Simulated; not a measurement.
# Ca2Cl2F2, r2SCAN: a self-consistent calculation at fixed positions

Program: an electronic-structure code (development build), plane waves with its own PAW datasets. The cell is disordered. It was generated, and needn't be a real material.

## Input

Lengths are in Å, energies in eV and positions fractional. Keys for the starting density, mixing and convergence are left out.

```yaml
crystal:
  lattice:
    - [6.008336, 1.242571, -0.315878]
    - [0.981418, 5.312613, -0.506867]
    - [0.34163, 0.089374, 3.790401]
  atoms:
    - { symbol: Ca, position: [0.907021, 0.327989, 0.811583] }
    - { symbol: Ca, position: [0.550888, 0.994477, 0.031681] }
    - { symbol: Cl, position: [0.063132, 0.769222, 0.045059] }
    - { symbol: Cl, position: [0.293535, 0.799039, 0.532761] }
    - { symbol: F, position: [0.168343, 0.408133, 0.301409] }
    - { symbol: F, position: [0.480387, 0.351292, 0.56416] }
kpoints:
  mp_grid: { grid: [3, 4, 5], shift: [0.0, 0.0, 0.5] }
magnetization:
  spin_polarized: false
scf:
  occupations: { method: gaussian, width: 0.1086 }
  lower_state_search: "off"
hamiltonian:
  pseudopotentials: { kind: paw }
  xc: r2scan
basis:
  ecutwfc: 500
```

## Result

- Free energy: -7434.5432 eV per cell, -1239.0905 eV per atom (its zero depends on the PAW datasets)
- Energy extrapolated to zero smearing: -7434.5432 eV per cell
- Valence electrons: 48
- k-points at the start of the run: 31
- Spin: not polarised

Electrons near each atom are the smooth valence density's integral over a sphere (radii in Å: Ca 1.40, Cl 1.28, F 0.96). The spheres may overlap, only waves up to 11 Å⁻¹ are summed, and the values aren't ionic charges.

| Atom | Electrons |
|---|---|
| Ca 1 | 8.25 |
| Ca 2 | 8.31 |
| Cl 3 | 6.33 |
| Cl 4 | 6.34 |
| F 5 | 6.72 |
| F 6 | 6.68 |

Long-wave Fourier components of the smooth valence density, as its integral over the cell times exp(-iG·r), in electrons:

| h k l | d, Å | Re | Im |
|---|---|---|---|
| 1 0 0 | 5.671 | -0.46 | -7.74 |
| 0 1 0 | 5.006 | -2.78 | -4.43 |
| 1 1 0 | 4.765 | -1.92 | 5.11 |
| 0 0 1 | 3.793 | 1.19 | 1.09 |
| 1 0 1 | 3.255 | -1.45 | 7.16 |
| 1 -1 0 | 3.195 | -11.0 | 2.51 |
| 0 1 -1 | 3.139 | 4.65 | 4.00 |
| 1 0 -1 | 3.060 | 11.6 | 7.72 |
| 2 1 0 | 3.010 | 5.53 | -7.02 |
| 1 1 -1 | 2.990 | -14.3 | -8.30 |
| 1 1 1 | 2.946 | 0.03 | 6.51 |
| 0 1 1 | 2.919 | 11.9 | 3.14 |
| 2 0 0 | 2.835 | 8.65 | -1.95 |
| 1 2 0 | 2.704 | -2.27 | 2.58 |

This state isn't known to be the ground state.
